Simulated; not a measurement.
# Mo4Br12, LDA: a self-consistent calculation at fixed positions

Program: an electronic-structure code (development build), plane waves with its own PAW datasets. The cell matches entry 4000455 of the Crystallography Open Database, at 0.976 times its volume per atom.

## Input

Lengths are in Å, energies in eV and positions fractional. Keys for the starting density, mixing and convergence are left out.

```yaml
crystal:
  lattice:
    - [6.55050257, 0.0, 0.0]
    - [0.0, 11.34818087, 0.0]
    - [0.0, 0.0, 6.02742244]
  atoms:
    - { symbol: Mo, position: [0.2539, 0.25, 0.0135] }
    - { symbol: Mo, position: [0.7461, 0.75, 0.5135] }
    - { symbol: Mo, position: [0.2539, 0.25, 0.4865] }
    - { symbol: Mo, position: [0.7461, 0.75, 0.9865] }
    - { symbol: Br, position: [0.4082, 0.40454, 0.75] }
    - { symbol: Br, position: [0.5918, 0.59546, 0.25] }
    - { symbol: Br, position: [0.4082, 0.09546, 0.75] }
    - { symbol: Br, position: [0.5918, 0.90454, 0.25] }
    - { symbol: Br, position: [0.0931, 0.4104, 0.25] }
    - { symbol: Br, position: [0.9069, 0.5896, 0.75] }
    - { symbol: Br, position: [0.0931, 0.0896, 0.25] }
    - { symbol: Br, position: [0.9069, 0.9104, 0.75] }
    - { symbol: Br, position: [0.5727, 0.25, 0.25] }
    - { symbol: Br, position: [0.4273, 0.75, 0.75] }
    - { symbol: Br, position: [0.9427, 0.25, 0.75] }
    - { symbol: Br, position: [0.0573, 0.75, 0.25] }
kpoints:
  mp_grid: { grid: [3, 2, 3], shift: [0.0, 0.0, 0.0] }
magnetization:
  spin_polarized: false
scf:
  occupations: { method: fermi_dirac }
  lower_state_search: "off"
hamiltonian:
  pseudopotentials: { kind: paw }
  xc: lda
basis:
  ecutwfc: 420
```

## Result

- Free energy: -51704.5427 eV per cell, -3231.5339 eV per atom (its zero depends on the PAW datasets)
- Energy extrapolated to zero smearing: -51704.1329 eV per cell
- Valence electrons: 140
- k-points at the start of the run: 8
- Spin: not polarised

Electrons near each atom are the smooth valence density's integral over a sphere (radii in Å: Mo 1.40, Br 1.40). The spheres may overlap, only waves up to 11 Å⁻¹ are summed, and the values aren't ionic charges.

| Atom | Electrons |
|---|---|
| Mo 1 | 12.65 |
| Mo 2 | 12.65 |
| Mo 3 | 12.65 |
| Mo 4 | 12.65 |
| Br 5 | 6.10 |
| Br 6 | 6.10 |
| Br 7 | 6.10 |
| Br 8 | 6.10 |
| Br 9 | 6.13 |
| Br 10 | 6.13 |
| Br 11 | 6.13 |
| Br 12 | 6.13 |
| Br 13 | 6.13 |
| Br 14 | 6.13 |
| Br 15 | 6.10 |
| Br 16 | 6.10 |

Long-wave Fourier components of the smooth valence density, as its integral over the cell times exp(-iG·r), in electrons:

| h k l | d, Å | Re | Im |
|---|---|---|---|
| 1 0 0 | 6.551 | -0.83 | 0.00 |
| 0 2 0 | 5.674 | -50.6 | 0.00 |
| 1 1 0 | 5.673 | -50.6 | 0.00 |
| 1 -1 0 | 5.673 | 50.6 | 0.00 |
| 0 1 1 | 5.323 | -3.21 | 0.00 |
| 0 1 -1 | 5.323 | 3.21 | 0.00 |
| 1 0 1 | 4.435 | -2.86 | 0.00 |
| 1 0 -1 | 4.435 | 2.86 | 0.00 |
| 1 2 0 | 4.289 | 1.65 | 0.00 |
| 1 -2 0 | 4.289 | 1.65 | 0.00 |
| 1 1 1 | 4.131 | 0.06 | 0.00 |
| 1 1 -1 | 4.131 | -0.06 | 0.00 |
| 1 -1 1 | 4.131 | -0.06 | 0.00 |
| 1 -1 -1 | 4.131 | 0.06 | 0.00 |

This state isn't known to be the ground state.
